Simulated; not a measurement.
# AgZn3Cd8, PBE: a self-consistent calculation at fixed positions

Program: an electronic-structure code (development build), plane waves with its own PAW datasets. The cell is a crystal's, with a point defect. It was generated, and needn't be a real material.

## Input

Lengths are in Å, energies in eV and positions fractional. Keys for the starting density, mixing and convergence are left out.

```yaml
crystal:
  lattice:
    - [2.900563, 4.995494, -0.026402]
    - [-2.881225, 4.984329, -0.005167]
    - [-0.034965, -0.030012, 9.574791]
  atoms:
    - { symbol: Ag, position: [0.374229, 0.355041, 0.066987] }
    - { symbol: Zn, position: [0.618018, 0.638661, 0.517157] }
    - { symbol: Zn, position: [0.361349, 0.326171, 0.424992] }
    - { symbol: Zn, position: [0.591332, 0.760534, 0.908803] }
    - { symbol: Cd, position: [0.003832, 0.059818, 0.984872] }
    - { symbol: Cd, position: [0.975771, 0.978374, 0.531168] }
    - { symbol: Cd, position: [0.324678, 0.783453, 0.226513] }
    - { symbol: Cd, position: [0.195854, 0.232063, 0.722803] }
    - { symbol: Cd, position: [0.792353, 0.375109, 0.257744] }
    - { symbol: Cd, position: [0.627945, 0.198575, 0.77681] }
    - { symbol: Cd, position: [0.898755, 0.755618, 0.247139] }
    - { symbol: Cd, position: [0.174878, 0.721594, 0.750722] }
kpoints:
  mp_grid: { grid: [4, 4, 2], shift: [0.5, 0.5, 0.0] }
magnetization:
  spin_polarized: false
scf:
  occupations: { method: fermi_dirac }
  lower_state_search: "off"
hamiltonian:
  pseudopotentials: { kind: paw }
  xc: pbe
basis:
  ecutwfc: 420
```

## Result

- Free energy: -83579.1341 eV per cell, -6964.9278 eV per atom (its zero depends on the PAW datasets)
- Energy extrapolated to zero smearing: -83579.0600 eV per cell
- Valence electrons: 215
- k-points at the start of the run: 16
- Spin: not polarised

Electrons near each atom are the smooth valence density's integral over a sphere (radii in Å: Ag 1.40, Zn 1.40, Cd 1.40). The spheres may overlap, only waves up to 11 Å⁻¹ are summed, and the values aren't ionic charges.

| Atom | Electrons |
|---|---|
| Ag 1 | 17.89 |
| Zn 2 | 10.91 |
| Zn 3 | 10.90 |
| Zn 4 | 10.91 |
| Cd 5 | 18.75 |
| Cd 6 | 18.77 |
| Cd 7 | 18.87 |
| Cd 8 | 18.83 |
| Cd 9 | 18.83 |
| Cd 10 | 18.86 |
| Cd 11 | 18.81 |
| Cd 12 | 18.87 |

Long-wave Fourier components of the smooth valence density, as its integral over the cell times exp(-iG·r), in electrons:

| h k l | d, Å | Re | Im |
|---|---|---|---|
| 0 0 1 | 9.575 | 7.12 | 0.04 |
| 1 0 0 | 5.011 | 11.6 | -12.3 |
| 0 1 0 | 4.994 | 8.41 | -2.36 |
| 1 1 0 | 4.990 | 37.5 | 11.8 |
| 0 0 2 | 4.787 | -35.2 | -3.61 |
| 1 0 -1 | 4.457 | -24.6 | -4.71 |
| 1 1 -1 | 4.436 | 14.2 | 2.95 |
| 0 1 1 | 4.434 | 23.9 | 14.7 |
| 1 0 1 | 4.423 | 9.68 | -8.22 |
| 0 1 -1 | 4.422 | -17.5 | -29.2 |
| 1 1 1 | 4.414 | -10.7 | -0.44 |
| 1 0 -2 | 3.478 | 14.2 | 13.7 |
| 1 1 -2 | 3.465 | 1.63 | -0.55 |
| 0 1 2 | 3.462 | 15.5 | -9.79 |

This state isn't known to be the ground state.
